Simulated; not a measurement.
# Bi4In4Se4, a composed functional: a self-consistent calculation at fixed positions

Program: an electronic-structure code (development build), plane waves with its own PAW datasets. The cell is a known structure type with other elements put in, at an estimated volume. It was generated, and needn't be a real material.

## Input

Lengths are in Å, energies in eV and positions fractional. Keys for the starting density, mixing and convergence are left out.

```yaml
crystal:
  lattice:
    - [8.18058, 0.0, 0.0]
    - [0.0, 3.970027, 0.0]
    - [0.0, 0.0, 9.946468]
  atoms:
    - { symbol: Bi, position: [0.87147, 0.25, 0.37255] }
    - { symbol: Bi, position: [0.62853, 0.75, 0.87255] }
    - { symbol: Bi, position: [0.37147, 0.25, 0.12745] }
    - { symbol: Bi, position: [0.12853, 0.75, 0.62745] }
    - { symbol: In, position: [0.01489, 0.75, 0.17185] }
    - { symbol: In, position: [0.48511, 0.25, 0.67185] }
    - { symbol: In, position: [0.51489, 0.75, 0.32815] }
    - { symbol: In, position: [0.98511, 0.25, 0.82815] }
    - { symbol: Se, position: [0.1694, 0.25, 0.4485] }
    - { symbol: Se, position: [0.3306, 0.75, 0.9485] }
    - { symbol: Se, position: [0.6694, 0.25, 0.0515] }
    - { symbol: Se, position: [0.8306, 0.75, 0.5515] }
kpoints:
  mp_grid: { grid: [3, 5, 2], shift: [0.5, 0.0, 0.5] }
magnetization:
  spin_polarized: false
scf:
  occupations: { method: fermi_dirac }
  lower_state_search: "off"
hamiltonian:
  pseudopotentials: { kind: paw }
  xc:
    exchange: { pbe: { weight: 1.0, kappa: 0.941, mu: 0.2676 } }
    correlation: pbe
basis:
  ecutwfc: 420
```

## Result

- Free energy: -94477.3066 eV per cell, -7873.1089 eV per atom (its zero depends on the PAW datasets)
- Energy extrapolated to zero smearing: -94477.2017 eV per cell
- Valence electrons: 176
- k-points at the start of the run: 6
- Spin: not polarised

Electrons near each atom are the smooth valence density's integral over a sphere (radii in Å: Bi 1.40, In 1.40, Se 1.40). The spheres may overlap, only waves up to 11 Å⁻¹ are summed, and the values aren't ionic charges.

| Atom | Electrons |
|---|---|
| Bi 1 | 12.97 |
| Bi 2 | 12.97 |
| Bi 3 | 12.97 |
| Bi 4 | 12.97 |
| In 5 | 11.36 |
| In 6 | 11.36 |
| In 7 | 11.36 |
| In 8 | 11.36 |
| Se 9 | 15.17 |
| Se 10 | 15.17 |
| Se 11 | 15.17 |
| Se 12 | 15.17 |

Long-wave Fourier components of the smooth valence density, as its integral over the cell times exp(-iG·r), in electrons:

| h k l | d, Å | Re | Im |
|---|---|---|---|
| 1 0 1 | 6.318 | -29.8 | 0.00 |
| 1 0 -1 | 6.318 | -29.8 | 0.00 |
| 0 0 2 | 4.973 | 19.2 | 0.00 |
| 1 0 2 | 4.250 | -6.01 | 0.00 |
| 1 0 -2 | 4.250 | 6.01 | 0.00 |
| 2 0 0 | 4.090 | 8.09 | 0.00 |
| 2 0 1 | 3.783 | 8.66 | 0.00 |
| 2 0 -1 | 3.783 | -8.66 | 0.00 |
| 0 1 1 | 3.687 | -11.9 | 0.00 |
| 0 1 -1 | 3.687 | 11.9 | 0.00 |
| 1 1 1 | 3.361 | 22.4 | 0.00 |
| 1 1 -1 | 3.361 | 22.4 | 0.00 |
| 1 -1 1 | 3.361 | -22.4 | 0.00 |
| 1 -1 -1 | 3.361 | -22.4 | 0.00 |

This state isn't known to be the ground state.
